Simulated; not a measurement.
# O6Ba2Ca, PBE: a self-consistent calculation at fixed positions

Program: an electronic-structure code (development build), plane waves with its own PAW datasets. The cell is a crystal's, with a point defect. It was generated, and needn't be a real material.

## Input

Lengths are in Å, energies in eV and positions fractional. Keys for the starting density, mixing and convergence are left out.

```yaml
crystal:
  lattice:
    - [-0.207707, 4.186378, 4.236424]
    - [3.798602, 0.089934, 3.938783]
    - [4.281729, 4.371864, -0.393193]
  atoms:
    - { symbol: O, position: [0.720897, 0.27857, 0.25678] }
    - { symbol: O, position: [0.26621, 0.72603, 0.272258] }
    - { symbol: O, position: [0.280409, 0.735154, 0.730495] }
    - { symbol: O, position: [0.730575, 0.285633, 0.715384] }
    - { symbol: O, position: [0.244909, 0.278685, 0.736092] }
    - { symbol: O, position: [0.724225, 0.747116, 0.264146] }
    - { symbol: Ba, position: [0.248622, 0.270228, 0.244351] }
    - { symbol: Ba, position: [0.736429, 0.752974, 0.748409] }
    - { symbol: Ca, position: [0.99337, 0.991561, 0.012346] }
kpoints:
  mp_grid: { grid: [4, 4, 4], shift: [0.0, 0.0, 0.0] }
magnetization:
  spin_polarized: false
scf:
  occupations: { method: tetrahedron }
  lower_state_search: "off"
hamiltonian:
  pseudopotentials: { kind: paw }
  xc: pbe
basis:
  ecutwfc: 420
```

## Result

- Free energy: -17114.1689 eV per cell, -1901.5743 eV per atom (its zero depends on the PAW datasets)
- Valence electrons: 66
- k-points at the start of the run: 36
- Spin: not polarised

Electrons near each atom are the smooth valence density's integral over a sphere (radii in Å: O 0.95, Ba 1.40, Ca 1.40). The spheres may overlap, only waves up to 11 Å⁻¹ are summed, and the values aren't ionic charges.

| Atom | Electrons |
|---|---|
| O 1 | 5.34 |
| O 2 | 5.37 |
| O 3 | 5.33 |
| O 4 | 5.34 |
| O 5 | 5.34 |
| O 6 | 5.36 |
| Ba 7 | 7.36 |
| Ba 8 | 7.36 |
| Ca 9 | 8.91 |

Long-wave Fourier components of the smooth valence density, as its integral over the cell times exp(-iG·r), in electrons:

| h k l | d, Å | Re | Im |
|---|---|---|---|
| 0 0 1 | 5.277 | 4.16 | -0.73 |
| 1 0 0 | 4.978 | 3.23 | 0.23 |
| 1 1 1 | 4.661 | 6.19 | 0.08 |
| 0 1 0 | 4.523 | 2.24 | 0.67 |
| 1 1 0 | 4.240 | 6.61 | 0.03 |
| 1 0 1 | 4.227 | 6.88 | -0.14 |
| 0 1 1 | 4.097 | 6.96 | -0.43 |
| 1 0 -1 | 3.218 | 5.12 | 0.14 |
| 1 1 2 | 3.039 | 4.42 | -0.80 |
| 0 1 -1 | 3.015 | 4.43 | 0.67 |
| 2 1 1 | 2.972 | 3.77 | -0.64 |
| 1 -1 0 | 2.853 | 3.69 | 1.50 |
| 1 2 1 | 2.733 | 2.63 | 0.71 |
| 1 1 -1 | 2.701 | 3.39 | 1.18 |

This state isn't known to be the ground state.
